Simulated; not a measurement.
# Cs3Cl3O12, PBE: a self-consistent calculation at fixed positions

Program: an electronic-structure code (development build), plane waves with its own PAW datasets. The cell is a slab in vacuum. It was generated, and needn't be a real material.

## Input

Lengths are in Å, energies in eV and positions fractional. Keys for the starting density, mixing and convergence are left out.

```yaml
crystal:
  lattice:
    - [5.817386, 0.0, 0.0]
    - [-3.112334, -9.437973, 0.0]
    - [0.0, 0.0, 23.50613664]
  atoms:
    - { symbol: Cs, position: [0.595371, 0.360123, 0.36800416] }
    - { symbol: Cs, position: [0.860506, 0.89987, 0.48851608] }
    - { symbol: Cs, position: [0.12375, 0.445889, 0.58984876] }
    - { symbol: Cl, position: [0.176552, 0.62775, 0.43707846] }
    - { symbol: Cl, position: [0.48615, 0.162862, 0.54127012] }
    - { symbol: Cl, position: [0.785707, 0.729221, 0.63552395] }
    - { symbol: O, position: [0.318095, 0.820974, 0.40846283] }
    - { symbol: O, position: [0.54998, 0.337304, 0.51510406] }
    - { symbol: O, position: [0.839789, 0.883889, 0.6383923] }
    - { symbol: O, position: [0.213898, 0.036667, 0.36618084] }
    - { symbol: O, position: [0.436537, 0.596344, 0.47394195] }
    - { symbol: O, position: [0.741521, 0.10224, 0.58089746] }
    - { symbol: O, position: [0.196436, 0.549521, 0.3616077] }
    - { symbol: O, position: [0.426317, 0.070071, 0.47656542] }
    - { symbol: O, position: [0.707097, 0.62198, 0.57337097] }
    - { symbol: O, position: [0.648036, 0.038728, 0.36642649] }
    - { symbol: O, position: [0.923043, 0.577035, 0.46955286] }
    - { symbol: O, position: [0.195271, 0.134682, 0.57183151] }
kpoints:
  mp_grid: { grid: [3, 2, 1], shift: [0.0, 0.5, 0.0] }
magnetization:
  spin_polarized: false
scf:
  occupations: { method: gaussian, width: 0.0276 }
  lower_state_search: "off"
hamiltonian:
  pseudopotentials: { kind: paw }
  xc: pbe
efield:
  axis: 3
  dipole_correction: true
  amplitude: 0.228
basis:
  ecutwfc: 420
```

## Result

- Free energy: -27021.8058 eV per cell, -1501.2114 eV per atom (its zero depends on the PAW datasets)
- Energy extrapolated to zero smearing: -27021.7927 eV per cell
- Valence electrons: 120
- k-points at the start of the run: 3
- Spin: not polarised

Electrons near each atom are the smooth valence density's integral over a sphere (radii in Å: Cs 1.40, Cl 1.28, O 0.95). The spheres may overlap, only waves up to 11 Å⁻¹ are summed, and the values aren't ionic charges.

| Atom | Electrons |
|---|---|
| Cs 1 | 6.67 |
| Cs 2 | 6.69 |
| Cs 3 | 6.67 |
| Cl 4 | 6.77 |
| Cl 5 | 6.66 |
| Cl 6 | 7.24 |
| O 7 | 5.23 |
| O 8 | 5.43 |
| O 9 | 5.78 |
| O 10 | 5.10 |
| O 11 | 5.36 |
| O 12 | 5.29 |
| O 13 | 5.31 |
| O 14 | 5.42 |
| O 15 | 5.43 |
| O 16 | 5.10 |
| O 17 | 5.58 |
| O 18 | 5.41 |

Long-wave Fourier components of the smooth valence density, as its integral over the cell times exp(-iG·r), in electrons:

| h k l | d, Å | Re | Im |
|---|---|---|---|
| 0 0 1 | 23.506 | -100 | -4.71 |
| 0 0 2 | 11.753 | 52.5 | 4.43 |
| 0 1 0 | 9.438 | 1.70 | 4.45 |
| 0 1 1 | 8.758 | -2.47 | -1.09 |
| 0 1 -1 | 8.758 | 1.23 | -4.58 |
| 0 0 3 | 7.835 | -5.03 | 1.35 |
| 0 1 2 | 7.359 | -4.36 | -3.42 |
| 0 1 -2 | 7.359 | 0.58 | 1.73 |
| 0 1 3 | 6.029 | 17.2 | 6.64 |
| 0 1 -3 | 6.029 | -9.09 | 1.36 |
| 0 0 4 | 5.877 | -19.1 | -8.09 |
| 1 -1 0 | 5.592 | 0.26 | -9.93 |
| 1 0 0 | 5.525 | -8.49 | 2.75 |
| 1 -1 1 | 5.440 | -2.62 | 26.8 |

This state isn't known to be the ground state.
